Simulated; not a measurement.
# Zn2Co4O8, PBE: a self-consistent calculation at fixed positions

Program: an electronic-structure code (development build), plane waves with its own PAW datasets. The cell is a known structure type with other elements put in, at an estimated volume. It was generated, and needn't be a real material.

## Input

Lengths are in Å, energies in eV and positions fractional. Keys for the starting density, mixing and convergence are left out.

```yaml
crystal:
  lattice:
    - [0.0, 4.15050406, 4.15050406]
    - [4.15050406, 0.0, 4.15050406]
    - [4.15050406, 4.15050406, 0.0]
  atoms:
    - { symbol: Zn, position: [0.125, 0.125, 0.125] }
    - { symbol: Zn, position: [0.875, 0.875, 0.875] }
    - { symbol: Co, position: [0.5, 0.5, 0.5] }
    - { symbol: Co, position: [0.0, 0.5, 0.5] }
    - { symbol: Co, position: [0.5, 0.5, 0.0] }
    - { symbol: Co, position: [0.5, 0.0, 0.5] }
    - { symbol: O, position: [0.2613, 0.2613, 0.2613] }
    - { symbol: O, position: [0.2839, 0.7387, 0.7387] }
    - { symbol: O, position: [0.2613, 0.2613, 0.7161] }
    - { symbol: O, position: [0.7387, 0.2839, 0.7387] }
    - { symbol: O, position: [0.7161, 0.2613, 0.2613] }
    - { symbol: O, position: [0.7387, 0.7387, 0.7387] }
    - { symbol: O, position: [0.2613, 0.7161, 0.2613] }
    - { symbol: O, position: [0.7387, 0.7387, 0.2839] }
kpoints:
  mp_grid: { grid: [4, 4, 4], shift: [0.0, 0.0, 0.0] }
magnetization:
  spin_polarized: true
scf:
  occupations: { method: fermi_dirac }
hamiltonian:
  pseudopotentials: { kind: paw }
  xc: pbe
basis:
  ecutwfc: 420
```

## Result

- Free energy: -31678.6652 eV per cell, -2262.7618 eV per atom (its zero depends on the PAW datasets)
- Energy extrapolated to zero smearing: -31678.6505 eV per cell
- Valence electrons: 140
- k-points at the start of the run: 8
- Spin: collinear, with every site's spin moment under 0.01 μB

Electrons near each atom are the smooth valence density's integral over a sphere (radii in Å: Zn 1.40, Co 1.39, O 0.95). The spheres may overlap, only waves up to 11 Å⁻¹ are summed, and the values aren't ionic charges.

| Atom | Electrons |
|---|---|
| Zn 1 | 11.73 |
| Zn 2 | 11.73 |
| Co 3 | 17.26 |
| Co 4 | 17.26 |
| Co 5 | 17.26 |
| Co 6 | 17.26 |
| O 7 | 5.65 |
| O 8 | 5.65 |
| O 9 | 5.65 |
| O 10 | 5.65 |
| O 11 | 5.65 |
| O 12 | 5.65 |
| O 13 | 5.65 |
| O 14 | 5.65 |

Long-wave Fourier components of the smooth valence density, as its integral over the cell times exp(-iG·r), in electrons:

| h k l | d, Å | Re | Im |
|---|---|---|---|
| 0 0 1 | 4.793 | -19.8 | 0.00 |
| 0 1 0 | 4.793 | -19.8 | 0.00 |
| 1 0 0 | 4.793 | -19.8 | 0.00 |
| 1 1 1 | 4.793 | 19.8 | 0.00 |
| 1 2 1 | 2.935 | -17.2 | 0.00 |
| 2 1 1 | 2.935 | -17.2 | 0.00 |
| 0 1 -1 | 2.935 | 17.2 | 0.00 |
| 1 0 -1 | 2.935 | 17.2 | 0.00 |
| 1 1 2 | 2.935 | -17.2 | 0.00 |
| 1 -1 0 | 2.935 | 17.2 | 0.00 |
| 0 1 2 | 2.503 | -32.2 | 0.00 |
| 0 2 1 | 2.503 | -32.2 | 0.00 |
| 1 0 2 | 2.503 | -32.2 | 0.00 |
| 1 1 -1 | 2.503 | 32.2 | 0.00 |

This state isn't known to be the ground state.
